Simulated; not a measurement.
# CH4, r2SCAN: a self-consistent calculation at fixed positions

Program: an electronic-structure code (development build), plane waves with its own PAW datasets. The system is an isolated atom, molecule or cluster in a periodic box.

## Input

Lengths are in Å, energies in eV and positions fractional. Keys for the starting density, mixing and convergence are left out.

```yaml
crystal:
  lattice:
    - [8.831016, 0.0, 0.0]
    - [0.0, 8.558005, 0.0]
    - [0.0, 0.0, 8.720349]
  atoms:
    - { symbol: C, position: [0.510968523, 0.51121887, 0.473403533] }
    - { symbol: H, position: [0.404167175, 0.566666036, 0.431738913] }
    - { symbol: H, position: [0.483421828, 0.468544546, 0.590703644] }
    - { symbol: H, position: [0.537992784, 0.417060612, 0.409296356] }
    - { symbol: H, position: [0.595832825, 0.582939388, 0.470861889] }
kpoints:
  mp_grid: { grid: [1, 1, 1], shift: [0.0, 0.0, 0.0] }
magnetization:
  spin_polarized: false
scf:
  occupations: { method: fermi_dirac }
  lower_state_search: "off"
hamiltonian:
  pseudopotentials: { kind: paw }
  xc: r2scan
basis:
  ecutwfc: 500
```

## Result

- Free energy: -316.2329 eV per cell, -63.2466 eV per atom (its zero depends on the PAW datasets)
- Energy extrapolated to zero smearing: -316.2329 eV per cell
- Valence electrons: 8
- k-points at the start of the run: 1
- Spin: not polarised

Electrons near each atom are the smooth valence density's integral over a sphere (radii in Å: C 1.06, H 0.66). The spheres may overlap, only waves up to 11 Å⁻¹ are summed, and the values aren't ionic charges.

| Atom | Electrons |
|---|---|
| C 1 | 4.79 |
| H 2 | 0.84 |
| H 3 | 0.85 |
| H 4 | 0.99 |
| H 5 | 1.04 |

Long-wave Fourier components of the smooth valence density, as its integral over the cell times exp(-iG·r), in electrons:

| h k l | d, Å | Re | Im |
|---|---|---|---|
| 1 0 0 | 8.831 | -7.21 | 0.38 |
| 0 0 1 | 8.720 | -7.11 | -1.19 |
| 0 1 0 | 8.558 | -7.20 | 0.47 |
| 1 0 1 | 6.205 | 6.50 | 0.65 |
| 1 0 -1 | 6.205 | 6.35 | -1.40 |
| 1 1 0 | 6.146 | 6.53 | -0.65 |
| 1 -1 0 | 6.146 | 6.49 | 0.01 |
| 0 1 1 | 6.108 | 6.53 | 0.54 |
| 0 1 -1 | 6.108 | 6.29 | -1.50 |
| 1 1 1 | 5.024 | -5.95 | -0.30 |
| 1 1 -1 | 5.024 | -5.65 | 1.64 |
| 1 -1 1 | 5.024 | -5.78 | -0.84 |
| 1 -1 -1 | 5.024 | -5.83 | 0.76 |
| 2 0 0 | 4.415 | 5.31 | -0.64 |

This state isn't known to be the ground state.
